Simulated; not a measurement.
# Cs2BBr6, PBE with spin-orbit coupling: a self-consistent calculation at fixed positions

Program: an electronic-structure code (development build), plane waves with its own PAW datasets. The cell is a known structure type with other elements put in, then strained and with its atoms displaced. It was generated, and needn't be a real material.

## Input

Lengths are in Å, energies in eV and positions fractional. Keys for the starting density, mixing and convergence are left out.

```yaml
crystal:
  lattice:
    - [-0.002631, 5.35132, 5.06837]
    - [5.058031, 0.008533, 5.057206]
    - [5.173243, 5.455368, -0.10668]
  atoms:
    - { symbol: Cs, position: [0.247956, 0.271299, 0.233128] }
    - { symbol: Cs, position: [0.750804, 0.806286, 0.717125] }
    - { symbol: B, position: [0.008946, 0.964439, 0.009028] }
    - { symbol: Br, position: [0.766734, 0.255471, 0.257505] }
    - { symbol: Br, position: [0.228602, 0.790144, 0.20455] }
    - { symbol: Br, position: [0.258291, 0.780941, 0.742918] }
    - { symbol: Br, position: [0.769938, 0.199857, 0.799688] }
    - { symbol: Br, position: [0.253699, 0.240867, 0.735044] }
    - { symbol: Br, position: [0.756052, 0.762266, 0.258274] }
kpoints:
  mp_grid: { grid: [3, 3, 3], shift: [0.5, 0.0, 0.0] }
magnetization:
  noncollinear: true
  spin_orbit: true
scf:
  occupations: { method: fermi_dirac }
hamiltonian:
  pseudopotentials: { kind: paw_fr }
  xc: pbe
basis:
  ecutwfc: 420
```

## Result

- Free energy: -28213.0605 eV per cell, -3134.7845 eV per atom (its zero depends on the PAW datasets)
- Energy extrapolated to zero smearing: -28212.9588 eV per cell
- Valence electrons: 63
- k-points at the start of the run: 14
- Spin: spinor wavefunctions, with every site's spin moment under 0.01 μB

Electrons near each atom are the smooth valence density's integral over a sphere (radii in Å: Cs 1.40, B 1.15, Br 1.40). The spheres may overlap, only waves up to 11 Å⁻¹ are summed, and the values aren't ionic charges.

| Atom | Electrons |
|---|---|
| Cs 1 | 6.70 |
| Cs 2 | 6.71 |
| B 3 | 2.14 |
| Br 4 | 5.96 |
| Br 5 | 6.05 |
| Br 6 | 6.01 |
| Br 7 | 6.02 |
| Br 8 | 5.95 |
| Br 9 | 6.01 |

Long-wave Fourier components of the smooth valence density, as its integral over the cell times exp(-iG·r), in electrons:

| h k l | d, Å | Re | Im |
|---|---|---|---|
| 0 0 1 | 6.137 | 3.66 | -0.28 |
| 1 0 0 | 5.980 | 4.25 | -0.08 |
| 1 1 1 | 5.969 | 4.74 | 0.24 |
| 0 1 0 | 5.956 | 8.39 | 0.03 |
| 1 0 1 | 5.397 | 1.55 | -3.08 |
| 0 1 1 | 5.115 | 0.54 | 2.90 |
| 1 1 0 | 5.114 | 0.64 | 1.98 |
| 1 1 2 | 3.752 | 2.88 | 2.23 |
| 0 1 -1 | 3.746 | 2.58 | -3.78 |
| 2 1 1 | 3.680 | 2.15 | -2.46 |
| 1 -1 0 | 3.674 | 2.43 | 1.36 |
| 1 0 -1 | 3.659 | 1.83 | -0.12 |
| 1 2 1 | 3.576 | 1.79 | 0.86 |
| 1 0 2 | 3.265 | -4.32 | 0.11 |

This state isn't known to be the ground state.
